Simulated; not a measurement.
# Bi2O4Br2Mg2, a composed functional: a self-consistent calculation at fixed positions

Program: an electronic-structure code (development build), plane waves with its own PAW datasets. The cell is a known structure type with other elements put in, then strained and with its atoms displaced. It was generated, and needn't be a real material.

## Input

Lengths are in Å, energies in eV and positions fractional. Keys for the starting density, mixing and convergence are left out.

```yaml
crystal:
  lattice:
    - [5.595171, -0.057102, -0.024319]
    - [2.861071, -6.062969, -0.16459]
    - [0.023807, -0.134214, -5.282844]
  atoms:
    - { symbol: Bi, position: [0.078736, 0.835098, 0.749102] }
    - { symbol: Bi, position: [0.917415, 0.164246, 0.264018] }
    - { symbol: O, position: [0.255313, 0.001076, 0.001408] }
    - { symbol: O, position: [0.760244, 0.990025, 0.516456] }
    - { symbol: O, position: [0.74577, 0.003669, 0.000625] }
    - { symbol: O, position: [0.239216, 0.004543, 0.521065] }
    - { symbol: Br, position: [0.742886, 0.493078, 0.776629] }
    - { symbol: Br, position: [0.245817, 0.494806, 0.254585] }
    - { symbol: Mg, position: [0.407773, 0.220902, 0.743113] }
    - { symbol: Mg, position: [0.609787, 0.783517, 0.244053] }
kpoints:
  mp_grid: { grid: [2, 2, 2], shift: [0, 0, 0] }
magnetization:
  spin_polarized: false
scf:
  occupations: { method: fermi_dirac }
hamiltonian:
  pseudopotentials: { kind: paw }
  xc:
    exchange: pbe
    correlation: pbe
    exx: { coeff: 0.319, omega: 0.261 }
basis:
  ecutwfc: 420
```

## Result

The hybrid ran on the mesh above. Its free energy and density were then corrected to a 4×3×4 mesh, by adding the change that a PBE run showed between the two meshes.

- Free energy: -36494.0277 eV per cell, -3649.4028 eV per atom (its zero depends on the PAW datasets)
- Valence electrons: 88
- k-points at the start of the run: 8
- Spin: not polarised

Electrons near each atom are the smooth valence density's integral over a sphere (radii in Å: Bi 1.40, O 0.95, Br 1.40, Mg 1.40). The spheres may overlap, only waves up to 11 Å⁻¹ are summed, and the values aren't ionic charges.

| Atom | Electrons |
|---|---|
| Bi 1 | 13.04 |
| Bi 2 | 12.87 |
| O 3 | 5.68 |
| O 4 | 5.79 |
| O 5 | 5.71 |
| O 6 | 5.77 |
| Br 7 | 6.13 |
| Br 8 | 6.12 |
| Mg 9 | 8.67 |
| Mg 10 | 8.63 |

Long-wave Fourier components of the smooth valence density, as its integral over the cell times exp(-iG·r), in electrons:

| h k l | d, Å | Re | Im |
|---|---|---|---|
| 0 1 0 | 6.028 | 27.6 | -0.43 |
| 0 0 1 | 5.278 | -0.23 | 1.25 |
| 1 1 0 | 5.114 | 7.57 | 1.16 |
| 1 0 0 | 5.035 | 6.73 | 0.95 |
| 0 1 1 | 4.074 | -3.07 | 1.98 |
| 0 1 -1 | 3.875 | 0.93 | 0.02 |
| 1 1 1 | 3.727 | -12.9 | 0.39 |
| 1 0 -1 | 3.669 | -12.1 | 1.28 |
| 1 1 -1 | 3.621 | 10.6 | -2.02 |
| 1 0 1 | 3.618 | 8.70 | 0.17 |
| 1 2 0 | 3.296 | 6.66 | -0.65 |
| 1 -1 0 | 3.233 | 6.82 | -0.27 |
| 0 2 0 | 3.014 | 3.38 | 0.80 |
| 1 2 1 | 2.855 | -31.8 | 0.79 |

This state isn't known to be the ground state.
